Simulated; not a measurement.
# LiMg2GaNaZn4As3, PBE: a self-consistent calculation at fixed positions

Program: an electronic-structure code (development build), plane waves with its own PAW datasets. The cell is a stack of two films. It was generated, and needn't be a real material.

## Input

Lengths are in Å, energies in eV and positions fractional. Keys for the starting density, mixing and convergence are left out.

```yaml
crystal:
  lattice:
    - [4.482424, -0.102486, -0.040275]
    - [2.152454, 3.921101, -0.015024]
    - [-0.130583, 0.019145, 14.750775]
  atoms:
    - { symbol: Li, position: [0.991456, 0.894281, 0.111568] }
    - { symbol: Mg, position: [0.654097, 0.573122, 0.037028] }
    - { symbol: Mg, position: [0.331533, 0.221793, 0.185448] }
    - { symbol: Ga, position: [0.665648, 0.56019, 0.258889] }
    - { symbol: Na, position: [0.083783, 0.453858, 0.932129] }
    - { symbol: Zn, position: [0.76341, 0.119227, 0.779164] }
    - { symbol: Zn, position: [0.749333, 0.111613, 0.401575] }
    - { symbol: Zn, position: [0.08613, 0.441679, 0.523101] }
    - { symbol: Zn, position: [0.419413, 0.774433, 0.654612] }
    - { symbol: As, position: [0.09159, 0.442603, 0.366962] }
    - { symbol: As, position: [0.418321, 0.781995, 0.810791] }
    - { symbol: As, position: [0.774001, 0.098832, 0.589927] }
kpoints:
  mp_grid: { grid: [5, 5, 2], shift: [0.0, 0.5, 0.5] }
magnetization:
  spin_polarized: false
scf:
  occupations: { method: fermi_dirac, width: 0.03 }
  lower_state_search: "off"
hamiltonian:
  pseudopotentials: { kind: paw }
  xc: pbe
basis:
  ecutwfc: 420
```

## Result

- Free energy: -37165.0698 eV per cell, -3097.0891 eV per atom (its zero depends on the PAW datasets)
- Energy extrapolated to zero smearing: -37165.0631 eV per cell
- Valence electrons: 138
- k-points at the start of the run: 25
- Spin: not polarised

Electrons near each atom are the smooth valence density's integral over a sphere (radii in Å: Li 1.40, Mg 1.40, Ga 1.40, Na 1.40, Zn 1.40, As 1.40). The spheres may overlap, only waves up to 11 Å⁻¹ are summed, and the values aren't ionic charges.

| Atom | Electrons |
|---|---|
| Li 1 | 2.64 |
| Mg 2 | 8.86 |
| Mg 3 | 8.89 |
| Ga 4 | 12.00 |
| Na 5 | 8.33 |
| Zn 6 | 11.06 |
| Zn 7 | 11.09 |
| Zn 8 | 11.18 |
| Zn 9 | 11.18 |
| As 10 | 14.22 |
| As 11 | 14.09 |
| As 12 | 13.95 |

Long-wave Fourier components of the smooth valence density, as its integral over the cell times exp(-iG·r), in electrons:

| h k l | d, Å | Re | Im |
|---|---|---|---|
| 0 0 1 | 14.749 | -19.6 | 4.57 |
| 0 0 2 | 7.375 | -9.83 | 5.98 |
| 0 0 3 | 4.916 | -0.20 | 1.67 |
| 1 0 0 | 3.978 | -3.19 | 14.0 |
| 0 1 0 | 3.969 | -12.8 | -7.33 |
| 1 0 -1 | 3.857 | -14.0 | 3.29 |
| 0 1 1 | 3.835 | -22.5 | 37.3 |
| 0 1 -1 | 3.831 | 7.89 | -9.87 |
| 1 1 0 | 3.827 | -2.82 | -6.05 |
| 1 0 1 | 3.825 | -12.3 | -15.8 |
| 1 1 -1 | 3.717 | -4.64 | -38.6 |
| 1 1 1 | 3.692 | 1.89 | 4.22 |
| 0 0 4 | 3.687 | -6.19 | -15.9 |
| 1 0 -2 | 3.526 | 22.2 | -12.9 |

This state isn't known to be the ground state.
